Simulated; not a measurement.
# F6NiMn, LDA with spin-orbit coupling: a self-consistent calculation at fixed positions

Program: an electronic-structure code (development build), plane waves with its own PAW datasets. The cell is a known structure type with other elements put in, then strained and with its atoms displaced. It was generated, and needn't be a real material.

## Input

Lengths are in Å, energies in eV and positions fractional. Keys for the starting density, mixing and convergence are left out.

```yaml
crystal:
  lattice:
    - [4.83979, -0.001681, -0.022364]
    - [-2.42135, 4.280066, -0.004885]
    - [-0.019871, -2.870103, 4.58745]
  atoms:
    - { symbol: F, position: [0.250804, 0.886647, 0.733577] }
    - { symbol: F, position: [0.898319, 0.115888, 0.758918] }
    - { symbol: F, position: [0.649736, 0.492745, 0.754252] }
    - { symbol: F, position: [0.751281, 0.134778, 0.234662] }
    - { symbol: F, position: [0.129531, 0.871682, 0.239533] }
    - { symbol: F, position: [0.355427, 0.474319, 0.227894] }
    - { symbol: Ni, position: [0.990017, 0.002452, 0.989977], spin: 2, spin_axis: [-0.00367, -0.53039, 0.84775] }
    - { symbol: Mn, position: [0.488761, 0.016864, 0.500771], spin: 4.5, spin_axis: [-0.00367, -0.53039, 0.84775] }
kpoints:
  mp_grid: { grid: [5, 5, 4], shift: [0.0, 0.0, 0.5] }
magnetization:
  noncollinear: true
  spin_orbit: true
scf:
  occupations: { method: cold, width: 0.2553 }
hamiltonian:
  pseudopotentials: { kind: paw_fr }
  xc: lda
basis:
  ecutwfc: 420
```

## Result

- Free energy: -14375.8033 eV per cell, -1796.9754 eV per atom (its zero depends on the PAW datasets)
- Energy extrapolated to zero smearing: -14375.8395 eV per cell
- Valence electrons: 75
- k-points at the start of the run: 100
- Spin: spinor wavefunctions
- Total spin moment of the cell: about (3.0, -3.4, 1.2) μB

Electrons near each atom are the smooth valence density's integral over a sphere (radii in Å: F 0.96, Ni 1.38, Mn 1.40). The spheres may overlap, only waves up to 11 Å⁻¹ are summed, and the values aren't ionic charges. The spin moments are the program's own, under a smooth weight round each atom that overlaps its neighbours', so an atom can show some of a neighbour's spin and they needn't add up to the total.

| Atom | Electrons | Spin moment (x, y, z), μB |
|---|---|---|
| F 1 | 6.69 | 0.22, -0.25, 0.09 |
| F 2 | 6.72 | 0.12, -0.15, 0.05 |
| F 3 | 6.72 | 0.25, -0.28, 0.10 |
| F 4 | 6.66 | 0.14, -0.17, 0.06 |
| F 5 | 6.68 | 0.21, -0.24, 0.08 |
| F 6 | 6.66 | 0.13, -0.15, 0.05 |
| Ni 7 | 18.86 | 0.58, -0.73, 0.25 |
| Mn 8 | 15.28 | 2.00, -2.20, 0.78 |

Long-wave Fourier components of the smooth valence density, as its integral over the cell times exp(-iG·r), in electrons:

| h k l | d, Å | Re | Im |
|---|---|---|---|
| 0 0 1 | 4.577 | 4.99 | 1.04 |
| 0 1 -1 | 4.094 | 3.48 | -1.76 |
| 1 -1 0 | 4.033 | 3.60 | -2.43 |
| 1 0 0 | 4.013 | 4.99 | -0.58 |
| 0 1 0 | 3.619 | 30.5 | -2.88 |
| 1 0 -1 | 3.609 | 30.7 | 0.68 |
| 1 -1 1 | 3.584 | 31.3 | 6.08 |
| 0 1 -2 | 2.687 | 16.9 | -1.08 |
| 1 -1 -1 | 2.667 | 17.6 | 2.15 |
| 1 0 1 | 2.646 | 17.1 | 3.32 |
| 1 -2 1 | 2.458 | 5.71 | 6.89 |
| 1 1 -1 | 2.457 | 7.00 | 0.47 |
| 2 -1 0 | 2.420 | 10.1 | 4.44 |
| 1 0 -2 | 2.313 | 3.72 | -1.75 |

A later search on this cell and these settings reached a lower state, so the state above isn't the ground state.
